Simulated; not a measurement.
# La3Sn7, LDA: a self-consistent calculation at fixed positions

Program: an electronic-structure code (development build), plane waves with its own PAW datasets. The cell matches entry 1563210 of the Crystallography Open Database, at 1.016 times its volume per atom.

## Input

Lengths are in Å, energies in eV and positions fractional. Keys for the starting density, mixing and convergence are left out.

```yaml
crystal:
  lattice:
    - [2.30841865, 13.16582848, 0.0]
    - [2.30841865, -13.16582848, 0.0]
    - [0.0, 0.0, -4.70631868]
  atoms:
    - { symbol: La, position: [0.0, 0.0, 0.0] }
    - { symbol: La, position: [0.1833, 0.8167, 0.0] }
    - { symbol: La, position: [0.8167, 0.1833, 0.0] }
    - { symbol: Sn, position: [0.5, 0.5, 0.5] }
    - { symbol: Sn, position: [0.4047, 0.5953, 0.0] }
    - { symbol: Sn, position: [0.5953, 0.4047, 0.0] }
    - { symbol: Sn, position: [0.0969, 0.9031, 0.5] }
    - { symbol: Sn, position: [0.9031, 0.0969, 0.5] }
    - { symbol: Sn, position: [0.2869, 0.7131, 0.5] }
    - { symbol: Sn, position: [0.7131, 0.2869, 0.5] }
kpoints:
  mp_grid: { grid: [4, 4, 4], shift: [0.5, 0.5, 0.0] }
magnetization:
  spin_polarized: false
scf:
  occupations: { method: fermi_dirac }
  lower_state_search: "off"
hamiltonian:
  pseudopotentials: { kind: paw }
  xc: lda
basis:
  ecutwfc: 420
```

## Result

- Free energy: -59392.0644 eV per cell, -5939.2064 eV per atom (its zero depends on the PAW datasets)
- Energy extrapolated to zero smearing: -59391.9843 eV per cell
- Valence electrons: 131
- k-points at the start of the run: 18
- Spin: not polarised

Electrons near each atom are the smooth valence density's integral over a sphere (radii in Å: La 1.40, Sn 1.40). The spheres may overlap, only waves up to 11 Å⁻¹ are summed, and the values aren't ionic charges.

| Atom | Electrons |
|---|---|
| La 1 | 8.25 |
| La 2 | 8.23 |
| La 3 | 8.23 |
| Sn 4 | 12.24 |
| Sn 5 | 12.24 |
| Sn 6 | 12.24 |
| Sn 7 | 12.23 |
| Sn 8 | 12.23 |
| Sn 9 | 12.28 |
| Sn 10 | 12.28 |

Long-wave Fourier components of the smooth valence density, as its integral over the cell times exp(-iG·r), in electrons:

| h k l | d, Å | Re | Im |
|---|---|---|---|
| 1 -1 0 | 13.166 | 5.05 | 0.00 |
| 2 -2 0 | 6.583 | -2.89 | 0.00 |
| 0 0 1 | 4.706 | -11.8 | 0.00 |
| 0 1 0 | 4.548 | -3.55 | 0.00 |
| 1 0 0 | 4.548 | -3.55 | 0.00 |
| 1 -1 1 | 4.432 | 6.60 | 0.00 |
| 1 -1 -1 | 4.432 | 6.60 | 0.00 |
| 3 -3 0 | 4.389 | -13.4 | 0.00 |
| 1 -2 0 | 4.086 | -3.13 | 0.00 |
| 2 -1 0 | 4.086 | -3.13 | 0.00 |
| 2 -2 1 | 3.829 | -16.6 | 0.00 |
| 2 -2 -1 | 3.829 | -16.6 | 0.00 |
| 2 -3 0 | 3.472 | -12.6 | 0.00 |
| 3 -2 0 | 3.472 | -12.6 | 0.00 |

This state isn't known to be the ground state.
